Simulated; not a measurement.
# P6Al2Mg, HSE06: a self-consistent calculation at fixed positions

Program: an electronic-structure code (development build), plane waves with its own PAW datasets. The cell is a known structure type with other elements put in, at an estimated volume. It was generated, and needn't be a real material.

## Input

Lengths are in Å, energies in eV and positions fractional. Keys for the starting density, mixing and convergence are left out.

```yaml
crystal:
  lattice:
    - [8.098055, 0.0, 0.0]
    - [-4.049028, 7.013124, 0.0]
    - [0.0, 0.0, 3.435542]
  atoms:
    - { symbol: P, position: [0.2531, 0.0, 0.5] }
    - { symbol: P, position: [0.7469, 0.7469, 0.5] }
    - { symbol: P, position: [0.0, 0.2531, 0.5] }
    - { symbol: Al, position: [0.3333, 0.6667, 0.5] }
    - { symbol: Al, position: [0.6667, 0.3333, 0.5] }
    - { symbol: Mg, position: [0.0, 0.0, 0.0] }
    - { symbol: P, position: [0.6035, 0.0, 0.0] }
    - { symbol: P, position: [0.3965, 0.3965, 0.0] }
    - { symbol: P, position: [0.0, 0.6035, 0.0] }
kpoints:
  mp_grid: { grid: [2, 2, 3], shift: [0, 0, 0] }
magnetization:
  spin_polarized: false
scf:
  occupations: { method: fermi_dirac }
hamiltonian:
  pseudopotentials: { kind: paw }
  xc: hse06
basis:
  ecutwfc: 420
```

## Result

The hybrid ran on the mesh above. Its free energy and density were then corrected to a 3×3×5 mesh, by adding the change that a PBE run showed between the two meshes.

- Free energy: -7528.1767 eV per cell, -836.4641 eV per atom (its zero depends on the PAW datasets)
- Valence electrons: 46
- k-points at the start of the run: 6
- Spin: not polarised

Electrons near each atom are the smooth valence density's integral over a sphere (radii in Å: P 1.39, Al 1.40, Mg 1.40). The spheres may overlap, only waves up to 11 Å⁻¹ are summed, and the values aren't ionic charges.

| Atom | Electrons |
|---|---|
| P 1 | 3.99 |
| P 2 | 3.99 |
| P 3 | 3.99 |
| Al 4 | 1.55 |
| Al 5 | 1.55 |
| Mg 6 | 9.04 |
| P 7 | 3.90 |
| P 8 | 3.90 |
| P 9 | 3.90 |

Long-wave Fourier components of the smooth valence density, as its integral over the cell times exp(-iG·r), in electrons:

| h k l | d, Å | Re | Im |
|---|---|---|---|
| 0 1 0 | 7.013 | 8.53 | 0.00 |
| 1 0 0 | 7.013 | 8.53 | 0.00 |
| 1 -1 0 | 7.013 | 8.52 | 0.00 |
| 1 1 0 | 4.049 | 3.51 | 0.29 |
| 1 -2 0 | 4.049 | 3.51 | 0.29 |
| 2 -1 0 | 4.049 | 3.51 | -0.29 |
| 0 2 0 | 3.507 | 8.03 | 0.00 |
| 2 0 0 | 3.507 | 8.03 | 0.00 |
| 2 -2 0 | 3.507 | 8.03 | 0.00 |
| 0 0 1 | 3.436 | 6.18 | 0.00 |
| 0 1 1 | 3.085 | 4.78 | 0.00 |
| 0 1 -1 | 3.085 | 4.78 | 0.00 |
| 1 0 1 | 3.085 | 4.78 | 0.00 |
| 1 0 -1 | 3.085 | 4.78 | 0.00 |

This state isn't known to be the ground state.
